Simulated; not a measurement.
# Na2, r2SCAN0: a self-consistent calculation at fixed positions

Program: an electronic-structure code (development build), plane waves with its own PAW datasets. The cell matches entry 9011000 of the Crystallography Open Database, at 1.032 times its volume per atom.

## Input

Lengths are in Å, energies in eV and positions fractional. Keys for the starting density, mixing and convergence are left out.

```yaml
crystal:
  lattice:
    - [3.806155, 0.0, 0.0]
    - [-1.903078, 3.296229, 0.0]
    - [0.0, 0.0, 6.217966]
  atoms:
    - { symbol: Na, position: [0.33333, 0.66667, 0.25] }
    - { symbol: Na, position: [0.66666, 0.33333, 0.75] }
kpoints:
  mp_grid: { grid: [3, 3, 2], shift: [0, 0, 0] }
magnetization:
  spin_polarized: false
scf:
  occupations: { method: fermi_dirac, width: 0.0303 }
hamiltonian:
  pseudopotentials: { kind: paw }
  xc: r2scan0
basis:
  ecutwfc: 500
```

## Result

The hybrid ran on the mesh above. Its free energy and density were then corrected to a 6×6×3 mesh, by adding the change that an r2SCAN run showed between the two meshes.

- Free energy: -2976.6547 eV per cell, -1488.3273 eV per atom (its zero depends on the PAW datasets)
- Valence electrons: 18
- k-points at the start of the run: 6
- Spin: not polarised

Electrons near each atom are the smooth valence density's integral over a sphere (radii in Å: Na 1.40). The spheres may overlap, only waves up to 11 Å⁻¹ are summed, and the values aren't ionic charges.

| Atom | Electrons |
|---|---|
| Na 1 | 8.20 |
| Na 2 | 8.20 |

Long-wave Fourier components of the smooth valence density, as its integral over the cell times exp(-iG·r), in electrons:

| h k l | d, Å | Re | Im |
|---|---|---|---|
| 0 1 0 | 3.296 | -6.84 | 0.00 |
| 1 -1 0 | 3.296 | -6.84 | 0.00 |
| 1 0 0 | 3.296 | -6.84 | 0.00 |
| 0 0 2 | 3.109 | -13.4 | 0.00 |
| 0 1 1 | 2.912 | 11.4 | 0.00 |
| 0 1 -1 | 2.912 | -11.4 | 0.00 |
| 1 0 1 | 2.912 | -11.4 | 0.00 |
| 1 0 -1 | 2.912 | 11.4 | 0.00 |
| 1 -1 1 | 2.912 | 11.4 | 0.00 |
| 1 -1 -1 | 2.912 | -11.4 | 0.00 |
| 0 1 2 | 2.262 | 5.82 | 0.00 |
| 0 1 -2 | 2.262 | 5.82 | 0.00 |
| 1 0 2 | 2.262 | 5.82 | 0.00 |
| 1 0 -2 | 2.262 | 5.82 | 0.00 |

A later search on this cell and these settings reached a state 41 meV per atom lower, so the state above isn't the ground state.
